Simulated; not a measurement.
# SnRb2Br6, r2SCAN: a self-consistent calculation at fixed positions

Program: an electronic-structure code (development build), plane waves with its own PAW datasets. The cell is a known structure type with other elements put in, at an estimated volume. It was generated, and needn't be a real material.

## Input

Lengths are in Å, energies in eV and positions fractional. Keys for the starting density, mixing and convergence are left out.

```yaml
crystal:
  lattice:
    - [0.0, 5.213414, 5.213414]
    - [5.213414, 0.0, 5.213414]
    - [5.213414, 5.213414, 0.0]
  atoms:
    - { symbol: Sn, position: [0.0, 0.0, 0.0] }
    - { symbol: Rb, position: [0.25, 0.25, 0.25] }
    - { symbol: Rb, position: [0.75, 0.75, 0.75] }
    - { symbol: Br, position: [0.76, 0.24, 0.24] }
    - { symbol: Br, position: [0.24, 0.76, 0.24] }
    - { symbol: Br, position: [0.24, 0.76, 0.76] }
    - { symbol: Br, position: [0.76, 0.24, 0.76] }
    - { symbol: Br, position: [0.24, 0.24, 0.76] }
    - { symbol: Br, position: [0.76, 0.76, 0.24] }
kpoints:
  mp_grid: { grid: [3, 3, 3], shift: [0.0, 0.0, 0.0] }
magnetization:
  spin_polarized: false
scf:
  occupations: { method: cold, width: 0.0653 }
  lower_state_search: "off"
hamiltonian:
  pseudopotentials: { kind: paw }
  xc: r2scan
basis:
  ecutwfc: 500
```

## Result

- Free energy: -29363.8250 eV per cell, -3262.6472 eV per atom (its zero depends on the PAW datasets)
- Energy extrapolated to zero smearing: -29363.8250 eV per cell
- Valence electrons: 74
- k-points at the start of the run: 4
- Spin: not polarised

Electrons near each atom are the smooth valence density's integral over a sphere (radii in Å: Sn 1.40, Rb 1.40, Br 1.40). The spheres may overlap, only waves up to 11 Å⁻¹ are summed, and the values aren't ionic charges.

| Atom | Electrons |
|---|---|
| Sn 1 | 12.42 |
| Rb 2 | 7.44 |
| Rb 3 | 7.44 |
| Br 4 | 6.18 |
| Br 5 | 6.18 |
| Br 6 | 6.18 |
| Br 7 | 6.18 |
| Br 8 | 6.18 |
| Br 9 | 6.18 |

Long-wave Fourier components of the smooth valence density, as its integral over the cell times exp(-iG·r), in electrons:

| h k l | d, Å | Re | Im |
|---|---|---|---|
| 0 0 1 | 6.020 | 13.9 | 0.00 |
| 0 1 0 | 6.020 | 13.9 | 0.00 |
| 1 0 0 | 6.020 | 13.9 | 0.00 |
| 1 1 1 | 6.020 | 13.9 | 0.00 |
| 0 1 1 | 5.213 | 8.51 | 0.00 |
| 1 0 1 | 5.213 | 8.51 | 0.00 |
| 1 1 0 | 5.213 | 8.51 | 0.00 |
| 1 2 1 | 3.686 | 11.9 | 0.00 |
| 2 1 1 | 3.686 | 11.9 | 0.00 |
| 0 1 -1 | 3.686 | 11.9 | 0.00 |
| 1 0 -1 | 3.686 | 11.9 | 0.00 |
| 1 1 2 | 3.686 | 11.9 | 0.00 |
| 1 -1 0 | 3.686 | 11.9 | 0.00 |
| 1 1 -1 | 3.144 | 7.97 | 0.00 |

This state isn't known to be the ground state.
